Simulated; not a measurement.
# EuSn2Al2, PBE +U with spin-orbit coupling: a self-consistent calculation at fixed positions

Program: an electronic-structure code (development build), plane waves with its own PAW datasets. The cell is a known structure type with other elements put in, at an estimated volume. It was generated, and needn't be a real material.

## Input

Lengths are in Å, energies in eV and positions fractional. Keys for the starting density, mixing and convergence are left out.

```yaml
crystal:
  lattice:
    - [2.250209, 3.897476, 0.0]
    - [-2.250209, 3.897476, 0.0]
    - [0.0, 0.0, 7.817529]
  atoms:
    - { symbol: Eu, position: [0.0, 0.0, 0.0], spin: 7, spin_axis: [-0.99437, -0.04675, -0.09507] }
    - { symbol: Sn, position: [0.33333, 0.33334, 0.2684] }
    - { symbol: Sn, position: [0.66667, 0.66666, 0.7316] }
    - { symbol: Al, position: [0.33333, 0.33334, 0.6383] }
    - { symbol: Al, position: [0.66667, 0.66666, 0.3617] }
kpoints:
  mp_grid: { grid: [5, 5, 3], shift: [0.0, 0.0, 0.0] }
magnetization:
  noncollinear: true
  spin_orbit: true
scf:
  occupations: { method: fermi_dirac }
hamiltonian:
  pseudopotentials: { kind: paw_fr }
  xc: pbe
  hubbard:
    sites: [{ species: Eu, l: f, u_eff: 7.06 }]
    projectors: all-electron-ortho-atomic
basis:
  ecutwfc: 420
```

## Result

- Free energy: -21904.3351 eV per cell, -4380.8670 eV per atom (its zero depends on the PAW datasets)
- Energy extrapolated to zero smearing: -21904.3113 eV per cell
- Valence electrons: 51
- k-points at the start of the run: 38
- Spin: spinor wavefunctions
- Total spin moment of the cell: about (-7.0, -0.3, -0.7) μB

Electrons near each atom are the smooth valence density's integral over a sphere (radii in Å: Eu 1.40, Sn 1.40, Al 1.40). The spheres may overlap, only waves up to 11 Å⁻¹ are summed, and the values aren't ionic charges. The spin moments are the program's own, under a smooth weight round each atom that overlaps its neighbours', so an atom can show some of a neighbour's spin and they needn't add up to the total.

| Atom | Electrons | Spin moment (x, y, z), μB |
|---|---|---|
| Eu 1 | 14.84 | -6.49, -0.30, -0.62 |
| Sn 2 | 12.46 | 0.01, 0.00, 0.00 |
| Sn 3 | 12.46 | 0.01, 0.00, 0.00 |
| Al 4 | 1.97 | 0.01, 0.00, 0.00 |
| Al 5 | 1.97 | 0.01, 0.00, 0.00 |

Eigenvalues of the Hubbard occupation matrices (spin and orbital together):

- Eu 1 4f: 0.00 0.00 0.00 0.00 0.00 0.00 0.00 0.99 0.99 0.99 0.99 0.99 1.00 1.00

Long-wave Fourier components of the smooth valence density, as its integral over the cell times exp(-iG·r), in electrons:

| h k l | d, Å | Re | Im |
|---|---|---|---|
| 0 0 1 | 7.817 | 9.32 | 0.00 |
| 0 0 2 | 3.909 | -7.96 | 0.00 |
| 0 1 0 | 3.897 | 0.75 | 0.00 |
| 1 0 0 | 3.897 | 0.75 | 0.00 |
| 1 1 0 | 3.897 | 0.75 | 0.00 |
| 0 1 1 | 3.488 | -2.24 | 0.00 |
| 0 1 -1 | 3.488 | 27.4 | 0.00 |
| 1 0 1 | 3.488 | -2.24 | 0.00 |
| 1 0 -1 | 3.488 | 27.4 | 0.00 |
| 1 1 1 | 3.488 | 27.4 | 0.00 |
| 1 1 -1 | 3.488 | -2.24 | 0.00 |
| 0 1 2 | 2.760 | 19.0 | 0.00 |
| 0 1 -2 | 2.760 | 14.0 | 0.00 |
| 1 0 2 | 2.760 | 19.0 | 0.00 |

This state isn't known to be the ground state.
